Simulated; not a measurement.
# Os2O6K2, LDA +U: a self-consistent calculation at fixed positions

Program: an electronic-structure code (development build), plane waves with its own PAW datasets. The cell is a known structure type with other elements put in, at an estimated volume. It was generated, and needn't be a real material.

## Input

Lengths are in Å, energies in eV and positions fractional. Keys for the starting density, mixing and convergence are left out.

```yaml
crystal:
  lattice:
    - [3.95613257, 0.0, 0.0]
    - [0.0, 3.95613257, 0.0]
    - [0.0, 0.0, 7.91226515]
  atoms:
    - { symbol: Os, position: [0.0, 0.0, 0.0], spin: 3.0 }
    - { symbol: Os, position: [0.0, 0.0, 0.5], spin: 3.0 }
    - { symbol: O, position: [0.5, 0.0, 0.0] }
    - { symbol: O, position: [0.5, 0.0, 0.5] }
    - { symbol: O, position: [0.0, 0.5, 0.0] }
    - { symbol: O, position: [0.0, 0.5, 0.5] }
    - { symbol: O, position: [0.0, 0.0, 0.25] }
    - { symbol: O, position: [0.0, 0.0, 0.75] }
    - { symbol: K, position: [0.5, 0.5, 0.25] }
    - { symbol: K, position: [0.5, 0.5, 0.75] }
kpoints:
  mp_grid: { grid: [5, 5, 3], shift: [0.0, 0.0, 0.5] }
magnetization:
  spin_polarized: true
scf:
  occupations: { method: fermi_dirac, width: 0.0293 }
hamiltonian:
  pseudopotentials: { kind: paw }
  xc: lda
  hubbard:
    projectors: all-electron-ortho-atomic
    sites: [{ species: Os, l: d, u_eff: 3.42 }]
basis:
  ecutwfc: 420
```

## Result

- Free energy: -28552.0165 eV per cell, -2855.2016 eV per atom (its zero depends on the PAW datasets)
- Energy extrapolated to zero smearing: -28552.0048 eV per cell
- Valence electrons: 86
- k-points at the start of the run: 12
- Spin: collinear
- Total spin moment of the cell: about 1.4 μB

Electrons near each atom are the smooth valence density's integral over a sphere (radii in Å: Os 1.40, O 0.95, K 1.40). The spheres may overlap, only waves up to 11 Å⁻¹ are summed, and the values aren't ionic charges. The spin moments are the program's own, from other spheres that don't overlap.

| Atom | Electrons | Spin moment, μB |
|---|---|---|
| Os 1 | 15.37 | 0.27 |
| Os 2 | 15.37 | 0.27 |
| O 3 | 5.68 | 0.12 |
| O 4 | 5.68 | 0.12 |
| O 5 | 5.68 | 0.12 |
| O 6 | 5.68 | 0.12 |
| O 7 | 5.67 | 0.02 |
| O 8 | 5.67 | 0.02 |
| K 9 | 7.93 | 0.00 |
| K 10 | 7.93 | 0.00 |

Long-wave Fourier components of the smooth valence density, as its integral over the cell times exp(-iG·r), in electrons:

| h k l | d, Å | Re | Im |
|---|---|---|---|
| 0 0 2 | 3.956 | 19.8 | 0.00 |
| 0 1 0 | 3.956 | 19.8 | 0.00 |
| 1 0 0 | 3.956 | 19.8 | 0.00 |
| 0 1 2 | 2.797 | 17.4 | 0.00 |
| 0 1 -2 | 2.797 | 17.4 | 0.00 |
| 1 0 2 | 2.797 | 17.4 | 0.00 |
| 1 0 -2 | 2.797 | 17.4 | 0.00 |
| 1 1 0 | 2.797 | 17.4 | 0.00 |
| 1 -1 0 | 2.797 | 17.4 | 0.00 |
| 1 1 2 | 2.284 | -15.6 | 0.00 |
| 1 1 -2 | 2.284 | -15.6 | 0.00 |
| 1 -1 2 | 2.284 | -15.6 | 0.00 |
| 1 -1 -2 | 2.284 | -15.6 | 0.00 |
| 0 0 4 | 1.978 | 33.2 | 0.00 |

This state isn't known to be the ground state.
